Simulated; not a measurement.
# LaSr, r2SCAN: a self-consistent calculation at fixed positions

Program: an electronic-structure code (development build), plane waves with its own PAW datasets. The cell is a known structure type with other elements put in, then strained and with its atoms displaced. It was generated, and needn't be a real material.

## Input

Lengths are in Å, energies in eV and positions fractional. Keys for the starting density, mixing and convergence are left out.

```yaml
crystal:
  lattice:
    - [3.85614, -0.001724, -0.016509]
    - [-0.001724, 3.833462, 0.047095]
    - [-0.016993, 0.048476, 4.174708]
  atoms:
    - { symbol: La, position: [0.421016, 0.584298, 0.510101] }
    - { symbol: Sr, position: [0.921087, 0.957821, 0.032288] }
kpoints:
  mp_grid: { grid: [5, 5, 4], shift: [0.0, 0.5, 0.0] }
magnetization:
  spin_polarized: false
scf:
  occupations: { method: fermi_dirac }
  lower_state_search: "off"
hamiltonian:
  pseudopotentials: { kind: paw }
  xc: r2scan
basis:
  ecutwfc: 500
```

## Result

- Free energy: -9818.2951 eV per cell, -4909.1475 eV per atom (its zero depends on the PAW datasets)
- Energy extrapolated to zero smearing: -9818.2504 eV per cell
- Valence electrons: 21
- k-points at the start of the run: 51
- Spin: not polarised

Electrons near each atom are the smooth valence density's integral over a sphere (radii in Å: La 1.40, Sr 1.40). The spheres may overlap, only waves up to 11 Å⁻¹ are summed, and the values aren't ionic charges.

| Atom | Electrons |
|---|---|
| La 1 | 8.39 |
| Sr 2 | 8.27 |

Long-wave Fourier components of the smooth valence density, as its integral over the cell times exp(-iG·r), in electrons:

| h k l | d, Å | Re | Im |
|---|---|---|---|
| 0 0 1 | 4.174 | -0.01 | -0.90 |
| 1 0 0 | 3.856 | 0.25 | 0.13 |
| 0 1 0 | 3.833 | 0.83 | 4.35 |
| 0 1 1 | 2.857 | 7.26 | -1.76 |
| 1 0 -1 | 2.844 | 6.25 | 4.60 |
| 1 0 1 | 2.821 | 7.18 | 2.68 |
| 0 1 -1 | 2.790 | 6.76 | 0.30 |
| 1 -1 0 | 2.719 | 5.61 | 3.72 |
| 1 1 0 | 2.717 | 6.18 | 2.66 |
| 1 -1 -1 | 2.303 | 1.85 | -0.65 |
| 1 1 1 | 2.289 | 0.48 | 1.87 |
| 1 1 -1 | 2.266 | -0.35 | 2.44 |
| 1 -1 1 | 2.255 | 1.84 | -1.60 |
| 0 0 2 | 2.087 | 4.15 | -1.25 |

This state isn't known to be the ground state.
